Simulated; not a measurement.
# O8Sr4Pr2, r2SCAN: a self-consistent calculation at fixed positions

Program: an electronic-structure code (development build), plane waves with its own PAW datasets. The cell matches entry 1521025 of the Crystallography Open Database, at 0.997 times its volume per atom.

## Input

Lengths are in Å, energies in eV and positions fractional. Keys for the starting density, mixing and convergence are left out.

```yaml
crystal:
  lattice:
    - [6.117779, 0.0, 0.0]
    - [0.0, 10.270689, 0.0]
    - [0.0, 0.0, 3.586089]
  atoms:
    - { symbol: O, position: [0.355, 0.3089, 0.0] }
    - { symbol: O, position: [0.645, 0.6911, 0.0] }
    - { symbol: O, position: [0.855, 0.1911, 0.0] }
    - { symbol: O, position: [0.145, 0.8089, 0.0] }
    - { symbol: Sr, position: [0.0643, 0.32083, 0.5] }
    - { symbol: Sr, position: [0.9357, 0.67917, 0.5] }
    - { symbol: Sr, position: [0.5643, 0.17917, 0.5] }
    - { symbol: Sr, position: [0.4357, 0.82083, 0.5] }
    - { symbol: Pr, position: [0.0, 0.0, 0.0] }
    - { symbol: Pr, position: [0.5, 0.5, 0.0] }
    - { symbol: O, position: [0.2291, 0.0469, 0.5] }
    - { symbol: O, position: [0.7709, 0.9531, 0.5] }
    - { symbol: O, position: [0.7291, 0.4531, 0.5] }
    - { symbol: O, position: [0.2709, 0.5469, 0.5] }
kpoints:
  mp_grid: { grid: [3, 2, 5], shift: [0.5, 0.0, 0.0] }
magnetization:
  spin_polarized: false
scf:
  occupations: { method: gaussian, width: 0.0235 }
  lower_state_search: standard
hamiltonian:
  pseudopotentials: { kind: paw }
  xc: r2scan
basis:
  ecutwfc: 500
```

## Result

- Free energy: -32689.5306 eV per cell, -2334.9665 eV per atom (its zero depends on the PAW datasets)
- Energy extrapolated to zero smearing: -32689.5260 eV per cell
- Valence electrons: 114
- k-points at the start of the run: 12
- Spin: not polarised

Electrons near each atom are the smooth valence density's integral over a sphere (radii in Å: O 0.95, Sr 1.40, Pr 1.40). The spheres may overlap, only waves up to 11 Å⁻¹ are summed, and the values aren't ionic charges.

| Atom | Electrons |
|---|---|
| O 1 | 5.71 |
| O 2 | 5.71 |
| O 3 | 5.71 |
| O 4 | 5.71 |
| Sr 5 | 8.12 |
| Sr 6 | 8.12 |
| Sr 7 | 8.12 |
| Sr 8 | 8.12 |
| Pr 9 | 10.65 |
| Pr 10 | 10.65 |
| O 11 | 5.67 |
| O 12 | 5.67 |
| O 13 | 5.67 |
| O 14 | 5.67 |

Long-wave Fourier components of the smooth valence density, as its integral over the cell times exp(-iG·r), in electrons:

| h k l | d, Å | Re | Im |
|---|---|---|---|
| 1 1 0 | 5.256 | 15.1 | 0.00 |
| 1 -1 0 | 5.256 | 15.1 | 0.00 |
| 0 2 0 | 5.135 | 2.23 | 0.00 |
| 1 2 0 | 3.933 | 7.11 | 0.00 |
| 1 -2 0 | 3.933 | -7.11 | 0.00 |
| 0 0 1 | 3.586 | -8.83 | 0.00 |
| 2 0 0 | 3.059 | 1.87 | 0.00 |
| 1 3 0 | 2.988 | 19.2 | 0.00 |
| 1 -3 0 | 2.988 | 19.2 | 0.00 |
| 1 1 1 | 2.962 | 20.1 | 0.00 |
| 1 1 -1 | 2.962 | 20.1 | 0.00 |
| 1 -1 1 | 2.962 | 20.1 | 0.00 |
| 1 -1 -1 | 2.962 | 20.1 | 0.00 |
| 0 2 1 | 2.940 | -6.30 | 0.00 |

This state isn't known to be the ground state.
